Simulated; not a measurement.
# Cm2Cl6, a composed functional +U: a self-consistent calculation at fixed positions

Program: an electronic-structure code (development build), plane waves with its own PAW datasets. The cell matches entry 4031518 of the Crystallography Open Database, at 1.014 times its volume per atom.

## Input

Lengths are in Å, energies in eV and positions fractional. Keys for the starting density, mixing and convergence are left out.

```yaml
crystal:
  lattice:
    - [3.704658, 6.416655, 0.0]
    - [-3.704658, 6.416655, 0.0]
    - [0.0, 0.0, 4.204872]
  atoms:
    - { symbol: Cm, position: [0.3333, 0.3334, 0.25] }
    - { symbol: Cm, position: [0.6666, 0.6667, 0.75] }
    - { symbol: Cl, position: [0.3882, 0.9136, 0.25] }
    - { symbol: Cl, position: [0.0864, 0.3018, 0.75] }
    - { symbol: Cl, position: [0.6982, 0.3882, 0.25] }
    - { symbol: Cl, position: [0.6118, 0.0864, 0.75] }
    - { symbol: Cl, position: [0.9136, 0.6982, 0.25] }
    - { symbol: Cl, position: [0.3018, 0.6118, 0.75] }
kpoints:
  mp_grid: { grid: [3, 3, 4], shift: [0.0, 0.0, 0.0] }
magnetization:
  spin_polarized: false
scf:
  occupations: { method: fermi_dirac }
hamiltonian:
  pseudopotentials: { kind: paw }
  xc:
    exchange: { pbe: { weight: 1.0, kappa: 1.096, mu: 0.1812 } }
    correlation: pbe
  hubbard:
    projectors: all-electron-ortho-atomic
    sites: [{ species: Cm, l: f, u_eff: 5.77 }]
basis:
  ecutwfc: 420
```

## Result

- Free energy: -38669.6241 eV per cell, -4833.7030 eV per atom (its zero depends on the PAW datasets)
- Energy extrapolated to zero smearing: -38669.4962 eV per cell
- Valence electrons: 78
- k-points at the start of the run: 19 (the crystal's symmetry wasn't imposed)
- Spin: not polarised

Electrons near each atom are the smooth valence density's integral over a sphere (radii in Å: Cm 1.40, Cl 1.28). The spheres may overlap, only waves up to 11 Å⁻¹ are summed, and the values aren't ionic charges.

| Atom | Electrons |
|---|---|
| Cm 1 | 15.23 |
| Cm 2 | 15.23 |
| Cl 3 | 6.24 |
| Cl 4 | 6.24 |
| Cl 5 | 6.24 |
| Cl 6 | 6.24 |
| Cl 7 | 6.24 |
| Cl 8 | 6.24 |

Eigenvalues of the Hubbard occupation matrices (for one spin):

- Cm 1 5f: 0.01 0.02 0.02 0.59 1.00 1.00 1.00
- Cm 2 5f: 0.01 0.02 0.02 0.59 1.00 1.00 1.00

Long-wave Fourier components of the smooth valence density, as its integral over the cell times exp(-iG·r), in electrons:

| h k l | d, Å | Re | Im |
|---|---|---|---|
| 0 1 0 | 6.417 | -17.8 | 0.00 |
| 1 0 0 | 6.417 | -17.8 | 0.00 |
| 1 1 0 | 6.417 | -17.8 | 0.00 |
| 0 0 1 | 4.205 | -0.02 | 0.00 |
| 1 -1 0 | 3.705 | 12.8 | 0.01 |
| 1 2 0 | 3.705 | 12.8 | -0.01 |
| 2 1 0 | 3.705 | 12.8 | 0.01 |
| 0 1 1 | 3.517 | -12.0 | 0.01 |
| 0 1 -1 | 3.517 | 12.0 | -0.01 |
| 1 0 1 | 3.517 | -12.0 | -0.01 |
| 1 0 -1 | 3.517 | 12.0 | 0.01 |
| 1 1 1 | 3.517 | 12.0 | 0.00 |
| 1 1 -1 | 3.517 | -12.0 | 0.00 |
| 0 2 0 | 3.208 | -11.3 | 0.01 |

This state isn't known to be the ground state.
